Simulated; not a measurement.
# CaN2Be2, PBE0: a self-consistent calculation at fixed positions

Program: an electronic-structure code (development build), plane waves with its own PAW datasets. The cell is a known structure type with other elements put in, at an estimated volume. It was generated, and needn't be a real material.

## Input

Lengths are in Å, energies in eV and positions fractional. Keys for the starting density, mixing and convergence are left out.

```yaml
crystal:
  lattice:
    - [1.560593, 2.703022, 0.0]
    - [-1.560593, 2.703022, 0.0]
    - [0.0, 0.0, 5.3736]
  atoms:
    - { symbol: Ca, position: [0.0, 0.0, 0.0] }
    - { symbol: "N", position: [0.33333, 0.33334, 0.2759] }
    - { symbol: "N", position: [0.66667, 0.66666, 0.7241] }
    - { symbol: Be, position: [0.33333, 0.33334, 0.622] }
    - { symbol: Be, position: [0.66667, 0.66666, 0.378] }
kpoints:
  mp_grid: { grid: [5, 5, 2], shift: [0, 0, 0] }
magnetization:
  spin_polarized: false
scf:
  occupations: { method: fermi_dirac }
hamiltonian:
  pseudopotentials: { kind: paw }
  xc: pbe0
basis:
  ecutwfc: 420
```

## Result

The hybrid ran on the mesh above. Its free energy and density were then corrected to a 7×7×4 mesh, by adding the change that a PBE run showed between the two meshes.

- Free energy: -2776.4217 eV per cell, -555.2843 eV per atom (its zero depends on the PAW datasets)
- Valence electrons: 24
- k-points at the start of the run: 10
- Spin: not polarised

Electrons near each atom are the smooth valence density's integral over a sphere (radii in Å: Ca 1.40, N 1.02, Be 1.31). The spheres may overlap, only waves up to 11 Å⁻¹ are summed, and the values aren't ionic charges.

| Atom | Electrons |
|---|---|
| Ca 1 | 9.02 |
| N 2 | 5.03 |
| N 3 | 5.03 |
| Be 4 | 2.84 |
| Be 5 | 2.84 |

Long-wave Fourier components of the smooth valence density, as the integral over the cell of the density times exp(-iG·r), in electrons:

| h k l | d, Å | Re | Im |
|---|---|---|---|
| 0 0 1 | 5.374 | 4.67 | 0.00 |
| 0 1 0 | 2.703 | 1.56 | 0.00 |
| 1 0 0 | 2.703 | 1.56 | 0.00 |
| 1 1 0 | 2.703 | 1.56 | 0.00 |
| 0 0 2 | 2.687 | -0.94 | 0.00 |
| 0 1 1 | 2.415 | 0.74 | 0.00 |
| 0 1 -1 | 2.415 | 9.80 | 0.00 |
| 1 0 1 | 2.415 | 0.74 | 0.00 |
| 1 0 -1 | 2.415 | 9.80 | 0.00 |
| 1 1 1 | 2.415 | 9.80 | 0.00 |
| 1 1 -1 | 2.415 | 0.74 | 0.00 |
| 1 1 2 | 1.906 | 4.24 | 0.00 |
| 1 1 -2 | 1.906 | 6.02 | 0.00 |
| 0 1 2 | 1.906 | 6.02 | 0.00 |

This state isn't known to be the ground state.
